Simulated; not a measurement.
# GeI2, r2SCAN: a self-consistent calculation at fixed positions

Program: an electronic-structure code (development build), plane waves with its own PAW datasets. The cell is strained, with displaced atoms. It was generated, and needn't be a real material.

## Input

Lengths are in Å, energies in eV and positions fractional. Keys for the starting density, mixing and convergence are left out.

```yaml
crystal:
  lattice:
    - [2.04847, 3.493777, -0.035302]
    - [-2.18475, 3.572459, -0.001116]
    - [-0.056204, -0.034568, 6.722871]
  atoms:
    - { symbol: Ge, position: [0.004013, 0.001648, 0.005601] }
    - { symbol: I, position: [0.328617, 0.337848, 0.264192] }
    - { symbol: I, position: [0.672851, 0.656689, 0.763347] }
kpoints:
  mp_grid: { grid: [5, 5, 3], shift: [0.5, 0.5, 0.0] }
magnetization:
  spin_polarized: false
scf:
  occupations: { method: fermi_dirac }
  lower_state_search: "off"
hamiltonian:
  pseudopotentials: { kind: paw }
  xc: r2scan
basis:
  ecutwfc: 500
```

## Result

- Free energy: -19359.7497 eV per cell, -6453.2499 eV per atom (its zero depends on the PAW datasets)
- Energy extrapolated to zero smearing: -19359.7497 eV per cell
- Valence electrons: 48
- k-points at the start of the run: 38
- Spin: not polarised

Electrons near each atom are the smooth valence density's integral over a sphere (radii in Å: Ge 1.40, I 1.40). The spheres may overlap, only waves up to 11 Å⁻¹ are summed, and the values aren't ionic charges.

| Atom | Electrons |
|---|---|
| Ge 1 | 12.55 |
| I 2 | 15.07 |
| I 3 | 15.08 |

Long-wave Fourier components of the smooth valence density, as the integral over the cell of the density times exp(-iG·r), in electrons:

| h k l | d, Å | Re | Im |
|---|---|---|---|
| 0 0 1 | 6.722 | 12.6 | -0.47 |
| 0 1 0 | 3.692 | -2.13 | -0.33 |
| 1 0 0 | 3.570 | -0.41 | -0.21 |
| 1 1 0 | 3.531 | -0.85 | -0.50 |
| 0 0 2 | 3.361 | -11.7 | 3.09 |
| 0 1 1 | 3.248 | -8.15 | 0.80 |
| 0 1 -1 | 3.224 | 27.9 | 2.12 |
| 1 0 -1 | 3.179 | 28.5 | 1.64 |
| 1 1 -1 | 3.140 | -8.38 | -1.81 |
| 1 0 1 | 3.128 | -8.60 | 1.09 |
| 1 1 1 | 3.112 | 27.9 | -2.03 |
| 0 1 2 | 2.496 | 17.6 | -2.11 |
| 0 1 -2 | 2.474 | 17.4 | 2.20 |
| 1 0 -2 | 2.471 | 16.3 | 1.69 |

This state isn't known to be the ground state.
